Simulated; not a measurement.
# O2Au4Ba4Mn4, r2SCAN: a self-consistent calculation at fixed positions

Program: an electronic-structure code (development build), plane waves with its own PAW datasets. The cell is a known structure type with other elements put in, at an estimated volume. It was generated, and needn't be a real material.

## Input

Lengths are in Å, energies in eV and positions fractional. Keys for the starting density, mixing and convergence are left out.

```yaml
crystal:
  lattice:
    - [4.58711486, 0.0, 0.0]
    - [-2.29355743, 3.97255845, 0.0]
    - [0.0, 0.0, 19.51715053]
  atoms:
    - { symbol: O, position: [0.3333, 0.6667, 0.75] }
    - { symbol: O, position: [0.6666, 0.3333, 0.25] }
    - { symbol: Au, position: [0.3333, 0.6667, 0.3873] }
    - { symbol: Au, position: [0.6666, 0.3333, 0.8873] }
    - { symbol: Au, position: [0.3333, 0.6667, 0.1127] }
    - { symbol: Au, position: [0.6667, 0.3334, 0.6127] }
    - { symbol: Ba, position: [0.0, 0.0, 0.25] }
    - { symbol: Ba, position: [0.0, 0.0, 0.75] }
    - { symbol: Ba, position: [0.0, 0.0, 0.0] }
    - { symbol: Ba, position: [0.0, 0.0, 0.5] }
    - { symbol: Mn, position: [0.3333, 0.6667, 0.6495] }
    - { symbol: Mn, position: [0.6666, 0.3333, 0.1495] }
    - { symbol: Mn, position: [0.3333, 0.6667, 0.8505] }
    - { symbol: Mn, position: [0.6667, 0.3334, 0.3505] }
kpoints:
  mp_grid: { grid: [5, 5, 1], shift: [0.0, 0.0, 0.0] }
magnetization:
  spin_polarized: false
scf:
  occupations: { method: gaussian, width: 0.0131 }
  lower_state_search: "off"
hamiltonian:
  pseudopotentials: { kind: paw }
  xc: r2scan
basis:
  ecutwfc: 500
```

## Result

- Free energy: -93260.4401 eV per cell, -6661.4600 eV per atom (its zero depends on the PAW datasets)
- Energy extrapolated to zero smearing: -93260.4390 eV per cell
- Valence electrons: 188
- k-points at the start of the run: 13
- Spin: not polarised

Electrons near each atom are the smooth valence density's integral over a sphere (radii in Å: O 0.95, Au 1.40, Ba 1.40, Mn 1.40). The spheres may overlap, only waves up to 11 Å⁻¹ are summed, and the values aren't ionic charges.

| Atom | Electrons |
|---|---|
| O 1 | 5.68 |
| O 2 | 5.68 |
| Au 3 | 17.83 |
| Au 4 | 17.83 |
| Au 5 | 17.83 |
| Au 6 | 17.83 |
| Ba 7 | 7.41 |
| Ba 8 | 7.41 |
| Ba 9 | 7.32 |
| Ba 10 | 7.32 |
| Mn 11 | 14.31 |
| Mn 12 | 14.31 |
| Mn 13 | 14.31 |
| Mn 14 | 14.31 |

Long-wave Fourier components of the smooth valence density, as its integral over the cell times exp(-iG·r), in electrons:

| h k l | d, Å | Re | Im |
|---|---|---|---|
| 0 0 2 | 9.759 | -18.1 | 0.00 |
| 0 0 4 | 4.879 | -66.2 | 0.00 |
| 0 1 0 | 3.973 | -36.9 | 0.01 |
| 1 0 0 | 3.973 | -36.9 | -0.01 |
| 1 -1 0 | 3.973 | -36.9 | -0.02 |
| 0 1 1 | 3.893 | -10.0 | -0.01 |
| 0 1 -1 | 3.893 | 10.1 | -0.01 |
| 1 0 1 | 3.893 | 10.0 | 0.00 |
| 1 0 -1 | 3.893 | -10.1 | -0.01 |
| 1 -1 1 | 3.893 | -10.0 | 0.00 |
| 1 -1 -1 | 3.893 | 10.0 | 0.00 |
| 0 1 2 | 3.679 | 7.68 | 0.00 |
| 0 1 -2 | 3.679 | 7.68 | 0.00 |
| 1 0 2 | 3.679 | 7.68 | 0.00 |

This state isn't known to be the ground state.
